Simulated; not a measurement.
# Ni2Mn4O8, r2SCAN: a self-consistent calculation at fixed positions

Program: an electronic-structure code (development build), plane waves with its own PAW datasets. The cell is a known structure type with other elements put in, at an estimated volume. It was generated, and needn't be a real material.

## Input

Lengths are in Å, energies in eV and positions fractional. Keys for the starting density, mixing and convergence are left out.

```yaml
crystal:
  lattice:
    - [0.0, 4.04781482, 4.04781482]
    - [4.04781482, 0.0, 4.04781482]
    - [4.04781482, 4.04781482, 0.0]
  atoms:
    - { symbol: Ni, position: [0.0, 0.0, 0.0] }
    - { symbol: Ni, position: [0.25, 0.25, 0.25] }
    - { symbol: Mn, position: [0.625, 0.625, 0.625] }
    - { symbol: Mn, position: [0.125, 0.625, 0.625] }
    - { symbol: Mn, position: [0.625, 0.625, 0.125] }
    - { symbol: Mn, position: [0.625, 0.125, 0.625] }
    - { symbol: O, position: [0.3896, 0.3896, 0.3896] }
    - { symbol: O, position: [0.4188, 0.8604, 0.8604] }
    - { symbol: O, position: [0.3896, 0.3896, 0.8312] }
    - { symbol: O, position: [0.8604, 0.4188, 0.8604] }
    - { symbol: O, position: [0.8312, 0.3896, 0.3896] }
    - { symbol: O, position: [0.8604, 0.8604, 0.8604] }
    - { symbol: O, position: [0.3896, 0.8312, 0.3896] }
    - { symbol: O, position: [0.8604, 0.8604, 0.4188] }
kpoints:
  mp_grid: { grid: [4, 4, 4], shift: [0.0, 0.0, 0.0] }
magnetization:
  spin_polarized: false
scf:
  occupations: { method: fermi_dirac, width: 0.0197 }
  lower_state_search: "off"
hamiltonian:
  pseudopotentials: { kind: paw }
  xc: r2scan
basis:
  ecutwfc: 500
```

## Result

- Free energy: -31851.0770 eV per cell, -2275.0769 eV per atom (its zero depends on the PAW datasets)
- Energy extrapolated to zero smearing: -31851.0605 eV per cell
- Valence electrons: 144
- k-points at the start of the run: 8
- Spin: not polarised

Electrons near each atom are the smooth valence density's integral over a sphere (radii in Å: Ni 1.38, Mn 1.40, O 0.95). The spheres may overlap, only waves up to 11 Å⁻¹ are summed, and the values aren't ionic charges.

| Atom | Electrons |
|---|---|
| Ni 1 | 17.86 |
| Ni 2 | 17.86 |
| Mn 3 | 15.91 |
| Mn 4 | 15.91 |
| Mn 5 | 15.91 |
| Mn 6 | 15.91 |
| O 7 | 5.80 |
| O 8 | 5.80 |
| O 9 | 5.80 |
| O 10 | 5.80 |
| O 11 | 5.80 |
| O 12 | 5.80 |
| O 13 | 5.80 |
| O 14 | 5.80 |

Long-wave Fourier components of the smooth valence density, as its integral over the cell times exp(-iG·r), in electrons:

| h k l | d, Å | Re | Im |
|---|---|---|---|
| 0 0 1 | 4.674 | -6.12 | 6.12 |
| 0 1 0 | 4.674 | -6.12 | 6.12 |
| 1 0 0 | 4.674 | -6.12 | 6.12 |
| 1 1 1 | 4.674 | -6.12 | -6.12 |
| 0 1 -1 | 2.862 | 27.6 | 0.00 |
| 1 0 -1 | 2.862 | 27.6 | 0.00 |
| 1 1 2 | 2.862 | 27.6 | 0.00 |
| 1 2 1 | 2.862 | 27.6 | 0.00 |
| 1 -1 0 | 2.862 | 27.6 | 0.00 |
| 2 1 1 | 2.862 | 27.6 | 0.00 |
| 0 1 2 | 2.441 | 23.8 | 23.8 |
| 0 2 1 | 2.441 | 23.8 | 23.8 |
| 1 0 2 | 2.441 | 23.8 | 23.8 |
| 1 1 -1 | 2.441 | 23.8 | -23.8 |

This state isn't known to be the ground state.
